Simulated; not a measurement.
# VPbF3, PBE0: a self-consistent calculation at fixed positions

Program: an electronic-structure code (development build), plane waves with its own PAW datasets. The cell is a known structure type with other elements put in, at an estimated volume. It was generated, and needn't be a real material.

## Input

Lengths are in Å, energies in eV and positions fractional. Keys for the starting density, mixing and convergence are left out.

```yaml
crystal:
  lattice:
    - [3.97920028, 0.0, 0.0]
    - [0.0, 3.97920028, 0.0]
    - [0.0, 0.0, 4.23497338]
  atoms:
    - { symbol: V, position: [0.0, 0.0, 0.0337], spin: 2.0 }
    - { symbol: Pb, position: [0.5, 0.5, 0.5], spin: 0.0 }
    - { symbol: F, position: [0.0, 0.0, 0.6088], spin: 0.0 }
    - { symbol: F, position: [0.5, 0.0, 0.1123], spin: 0.0 }
    - { symbol: F, position: [0.0, 0.5, 0.1123], spin: 0.0 }
kpoints:
  mp_grid: { grid: [3, 3, 3], shift: [0, 0, 0] }
magnetization:
  spin_polarized: true
scf:
  occupations: { method: gaussian, width: 0.1074 }
hamiltonian:
  pseudopotentials: { kind: paw }
  xc: pbe0
basis:
  ecutwfc: 420
```

## Result

The hybrid ran on the mesh above. Its free energy and density were then corrected to a 5×5×4 mesh, by adding the change that a PBE run showed between the two meshes.

- Free energy: -17244.5291 eV per cell, -3448.9058 eV per atom (its zero depends on the PAW datasets)
- Valence electrons: 48
- k-points at the start of the run: 6
- Spin: collinear
- Total spin moment of the cell: about 3.0 μB

Electrons near each atom are the smooth valence density's integral over a sphere (radii in Å: V 1.40, Pb 1.40, F 0.96). The spheres may overlap, only waves up to 11 Å⁻¹ are summed, and the values aren't ionic charges. The spin moments are the program's own, from other spheres that don't overlap.

| Atom | Electrons | Spin moment, μB |
|---|---|---|
| V 1 | 12.87 | 1.97 |
| Pb 2 | 11.85 | -0.06 |
| F 3 | 6.81 | 0.04 |
| F 4 | 6.80 | 0.02 |
| F 5 | 6.80 | 0.02 |

Long-wave Fourier components of the smooth valence density, as its integral over the cell times exp(-iG·r), in electrons:

| h k l | d, Å | Re | Im |
|---|---|---|---|
| 0 0 1 | 4.235 | 4.70 | -6.17 |
| 0 1 0 | 3.979 | 6.52 | 0.00 |
| 1 0 0 | 3.979 | 6.52 | 0.00 |
| 0 1 1 | 2.900 | 11.1 | 1.69 |
| 0 1 -1 | 2.900 | 11.1 | -1.69 |
| 1 0 1 | 2.900 | 11.1 | 1.69 |
| 1 0 -1 | 2.900 | 11.1 | -1.69 |
| 1 1 0 | 2.814 | 9.69 | 0.00 |
| 1 -1 0 | 2.814 | 9.69 | 0.00 |
| 1 1 1 | 2.344 | -9.47 | 7.57 |
| 1 1 -1 | 2.344 | -9.47 | -7.57 |
| 1 -1 1 | 2.344 | -9.47 | 7.57 |
| 1 -1 -1 | 2.344 | -9.47 | -7.57 |
| 0 0 2 | 2.118 | 12.7 | -15.2 |

This state isn't known to be the ground state. A hybrid can settle in a wrong state on a partly filled d or f shell, so these values are doubtful.
